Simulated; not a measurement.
# Ca2Ti2Si2O10, r2SCAN: a self-consistent calculation at fixed positions

Program: an electronic-structure code (development build), plane waves with its own PAW datasets. The cell is strained, with displaced atoms. It was generated, and needn't be a real material.

## Input

Lengths are in Å, energies in eV and positions fractional. Keys for the starting density, mixing and convergence are left out.

```yaml
crystal:
  lattice:
    - [3.027402, 4.104686, -0.09793]
    - [3.262169, -4.28151, -0.064865]
    - [2.904234, -0.052586, -6.447757]
  atoms:
    - { symbol: Ca, position: [0.200989, 0.845102, 0.258531] }
    - { symbol: Ca, position: [0.840355, 0.141244, 0.747728] }
    - { symbol: Ti, position: [0.478701, 0.486539, 0.992481] }
    - { symbol: Ti, position: [0.495345, 0.497736, 0.50507] }
    - { symbol: Si, position: [0.207213, 0.806525, 0.761367] }
    - { symbol: Si, position: [0.816476, 0.141216, 0.255059] }
    - { symbol: O, position: [0.589091, 0.438781, 0.753636] }
    - { symbol: O, position: [0.398745, 0.538138, 0.278004] }
    - { symbol: O, position: [0.232584, 0.107562, 0.582058] }
    - { symbol: O, position: [0.86334, 0.753859, 0.92637] }
    - { symbol: O, position: [0.739573, 0.890412, 0.420489] }
    - { symbol: O, position: [0.121141, 0.269227, 0.078165] }
    - { symbol: O, position: [0.369538, 0.804356, 0.885913] }
    - { symbol: O, position: [0.197328, 0.591324, 0.609505] }
    - { symbol: O, position: [0.628369, 0.169212, 0.120907] }
    - { symbol: O, position: [0.806527, 0.427211, 0.368507] }
kpoints:
  mp_grid: { grid: [4, 4, 3], shift: [0.0, 0.0, 0.5] }
magnetization:
  spin_polarized: false
scf:
  occupations: { method: cold, width: 0.0531 }
  lower_state_search: "off"
hamiltonian:
  pseudopotentials: { kind: paw }
  xc: r2scan
basis:
  ecutwfc: 500
```

## Result

- Free energy: -15635.3438 eV per cell, -977.2090 eV per atom (its zero depends on the PAW datasets)
- Energy extrapolated to zero smearing: -15635.3438 eV per cell
- Valence electrons: 112
- k-points at the start of the run: 26
- Spin: not polarised

Electrons near each atom are the smooth valence density's integral over a sphere (radii in Å: Ca 1.40, Ti 1.40, Si 1.40, O 0.95). The spheres may overlap, only waves up to 11 Å⁻¹ are summed, and the values aren't ionic charges.

| Atom | Electrons |
|---|---|
| Ca 1 | 8.74 |
| Ca 2 | 8.77 |
| Ti 3 | 12.72 |
| Ti 4 | 13.00 |
| Si 5 | 7.56 |
| Si 6 | 8.59 |
| O 7 | 5.88 |
| O 8 | 5.84 |
| O 9 | 5.88 |
| O 10 | 5.87 |
| O 11 | 6.10 |
| O 12 | 6.08 |
| O 13 | 6.17 |
| O 14 | 5.92 |
| O 15 | 6.00 |
| O 16 | 5.82 |

Long-wave Fourier components of the smooth valence density, as the integral over the cell of the density times exp(-iG·r), in electrons:

| h k l | d, Å | Re | Im |
|---|---|---|---|
| 0 0 1 | 6.370 | -1.07 | 0.01 |
| 0 1 0 | 4.814 | -15.1 | 0.07 |
| 0 1 1 | 4.762 | 2.75 | -1.19 |
| 1 0 0 | 4.576 | -15.7 | -2.33 |
| 1 0 1 | 4.566 | -2.65 | 1.14 |
| 1 -1 0 | 4.188 | 11.3 | 3.79 |
| 1 -1 1 | 3.516 | -2.25 | 3.38 |
| 1 -1 -1 | 3.484 | -0.44 | -2.76 |
| 0 1 -1 | 3.306 | 2.45 | -1.14 |
| 0 1 2 | 3.256 | -29.0 | -1.34 |
| 1 0 -1 | 3.213 | 0.60 | 0.02 |
| 1 0 2 | 3.204 | -23.3 | -3.91 |
| 0 0 2 | 3.185 | 3.47 | 2.66 |
| 1 1 1 | 3.142 | -0.18 | 3.92 |

This state isn't known to be the ground state.
